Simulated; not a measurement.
# CO6CoSr2, r2SCAN +U: a self-consistent calculation at fixed positions

Program: an electronic-structure code (development build), plane waves with its own PAW datasets. The cell is a known structure type with other elements put in, at an estimated volume. It was generated, and needn't be a real material.

## Input

Lengths are in Å, energies in eV and positions fractional. Keys for the starting density, mixing and convergence are left out.

```yaml
crystal:
  lattice:
    - [0.0, 3.841411, 3.841411]
    - [3.841411, 0.0, 3.841411]
    - [3.841411, 3.841411, 0.0]
  atoms:
    - { symbol: C, position: [0.0, 0.0, 0.0] }
    - { symbol: O, position: [0.75, 0.25, 0.25] }
    - { symbol: O, position: [0.25, 0.75, 0.25] }
    - { symbol: O, position: [0.25, 0.75, 0.75] }
    - { symbol: O, position: [0.75, 0.25, 0.75] }
    - { symbol: O, position: [0.25, 0.25, 0.75] }
    - { symbol: O, position: [0.75, 0.75, 0.25] }
    - { symbol: Co, position: [0.5, 0.5, 0.5] }
    - { symbol: Sr, position: [0.25, 0.25, 0.25] }
    - { symbol: Sr, position: [0.75, 0.75, 0.75] }
kpoints:
  mp_grid: { grid: [4, 4, 4], shift: [0.0, 0.0, 0.0] }
magnetization:
  spin_polarized: true
scf:
  occupations: { method: fermi_dirac }
hamiltonian:
  pseudopotentials: { kind: paw }
  xc: r2scan
  hubbard:
    projectors: atomic
    sites: [{ species: Co, l: d, u: 5.38, j: 0.62 }]
    double_counting: amf
basis:
  ecutwfc: 500
```

## Result

- Free energy: -15902.0966 eV per cell, -1590.2097 eV per atom (its zero depends on the PAW datasets)
- Energy extrapolated to zero smearing: -15902.0302 eV per cell
- Valence electrons: 77
- k-points at the start of the run: 36 (the crystal's symmetry wasn't imposed)
- Spin: collinear
- Total spin moment of the cell: about 2.1 μB

Electrons near each atom are the smooth valence density's integral over a sphere (radii in Å: C 1.06, O 0.95, Co 1.39, Sr 1.40). The spheres may overlap, only waves up to 11 Å⁻¹ are summed, and the values aren't ionic charges. The spin moments are the program's own, from other spheres that don't overlap.

| Atom | Electrons | Spin moment, μB |
|---|---|---|
| C 1 | 3.04 | -0.09 |
| O 2 | 5.60 | 0.19 |
| O 3 | 5.60 | 0.19 |
| O 4 | 5.60 | 0.19 |
| O 5 | 5.60 | 0.19 |
| O 6 | 5.60 | 0.19 |
| O 7 | 5.60 | 0.19 |
| Co 8 | 17.46 | 0.87 |
| Sr 9 | 8.02 | 0.00 |
| Sr 10 | 8.02 | 0.00 |

Eigenvalues of the Hubbard occupation matrices (spin up; spin down):

- Co 8 3d: 0.56 0.56 1.00 1.00 1.00; 0.17 0.17 0.91 0.91 1.00

Long-wave Fourier components of the smooth valence density, as its integral over the cell times exp(-iG·r), in electrons:

| h k l | d, Å | Re | Im |
|---|---|---|---|
| 0 1 0 | 4.436 | -11.5 | 0.00 |
| 1 0 0 | 4.436 | -11.5 | 0.00 |
| 1 1 1 | 4.436 | -11.5 | 0.00 |
| 0 0 1 | 4.436 | -11.5 | 0.00 |
| 1 1 0 | 3.841 | 14.2 | 0.00 |
| 0 1 1 | 3.841 | 14.2 | 0.00 |
| 1 0 1 | 3.841 | 14.2 | 0.00 |
| 1 -1 0 | 2.716 | 13.1 | 0.00 |
| 0 1 -1 | 2.716 | 13.1 | 0.00 |
| 1 0 -1 | 2.716 | 13.1 | 0.00 |
| 1 2 1 | 2.716 | 13.1 | 0.00 |
| 2 1 1 | 2.716 | 13.1 | 0.00 |
| 1 1 2 | 2.716 | 13.1 | 0.00 |
| 0 2 1 | 2.317 | -9.22 | 0.00 |

This state isn't known to be the ground state.
